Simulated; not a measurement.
# Sb2B6Ce, PBE: a self-consistent calculation at fixed positions

Program: an electronic-structure code (development build), plane waves with its own PAW datasets. The cell is a known structure type with other elements put in, then strained and with its atoms displaced. It was generated, and needn't be a real material.

## Input

Lengths are in Å, energies in eV and positions fractional. Keys for the starting density, mixing and convergence are left out.

```yaml
crystal:
  lattice:
    - [-0.000203, 0.000536, 3.479684]
    - [3.679172, -4.664406, 1.738909]
    - [3.679062, 4.664159, -1.739338]
  atoms:
    - { symbol: Sb, position: [0.067082, 0.86481, 0.165735] }
    - { symbol: Sb, position: [0.813101, 0.195239, 0.88062] }
    - { symbol: B, position: [0.336569, 0.86307, 0.564068] }
    - { symbol: B, position: [0.644724, 0.11508, 0.457494] }
    - { symbol: B, position: [0.748114, 0.526563, 0.881378] }
    - { symbol: B, position: [0.23275, 0.495046, 0.135093] }
    - { symbol: B, position: [0.545748, 0.846459, 0.873794] }
    - { symbol: B, position: [0.60868, 0.130399, 0.185283] }
    - { symbol: Ce, position: [0.963523, 0.555542, 0.491976] }
kpoints:
  mp_grid: { grid: [6, 3, 3], shift: [0.5, 0.0, 0.0] }
magnetization:
  spin_polarized: true
scf:
  occupations: { method: fermi_dirac }
hamiltonian:
  pseudopotentials: { kind: paw }
  xc: pbe
basis:
  ecutwfc: 420
```

## Result

- Free energy: -20468.4067 eV per cell, -2274.2674 eV per atom (its zero depends on the PAW datasets)
- Energy extrapolated to zero smearing: -20468.3132 eV per cell
- Valence electrons: 60
- k-points at the start of the run: 27
- Spin: collinear, with every site's spin moment under 0.01 μB

Electrons near each atom are the smooth valence density's integral over a sphere (radii in Å: Sb 1.40, B 1.15, Ce 1.40). The spheres may overlap, only waves up to 11 Å⁻¹ are summed, and the values aren't ionic charges.

| Atom | Electrons |
|---|---|
| Sb 1 | 13.70 |
| Sb 2 | 13.39 |
| B 3 | 2.75 |
| B 4 | 2.70 |
| B 5 | 2.94 |
| B 6 | 2.77 |
| B 7 | 2.90 |
| B 8 | 3.19 |
| Ce 9 | 9.49 |

Long-wave Fourier components of the smooth valence density, as its integral over the cell times exp(-iG·r), in electrons:

| h k l | d, Å | Re | Im |
|---|---|---|---|
| 0 1 0 | 5.778 | 5.74 | 1.52 |
| 0 0 1 | 5.777 | 8.09 | -3.12 |
| 0 1 -1 | 4.665 | -1.42 | -1.85 |
| 0 1 1 | 3.679 | 18.0 | -8.09 |
| 1 0 0 | 3.261 | 13.0 | 7.41 |
| 1 1 -1 | 3.260 | 5.51 | 2.00 |
| 1 0 -1 | 3.146 | 12.1 | 9.27 |
| 1 1 0 | 3.146 | 11.7 | 4.55 |
| 0 2 0 | 2.889 | -2.50 | -0.23 |
| 0 0 2 | 2.889 | 1.62 | 1.63 |
| 0 2 -1 | 2.865 | -15.2 | 7.43 |
| 0 1 -2 | 2.864 | -18.2 | 0.99 |
| 1 -1 0 | 2.608 | -9.82 | -3.08 |
| 1 0 1 | 2.608 | -5.57 | -0.82 |

This state isn't known to be the ground state. An open f shell has many self-consistent states, and a run often ends in a higher one.
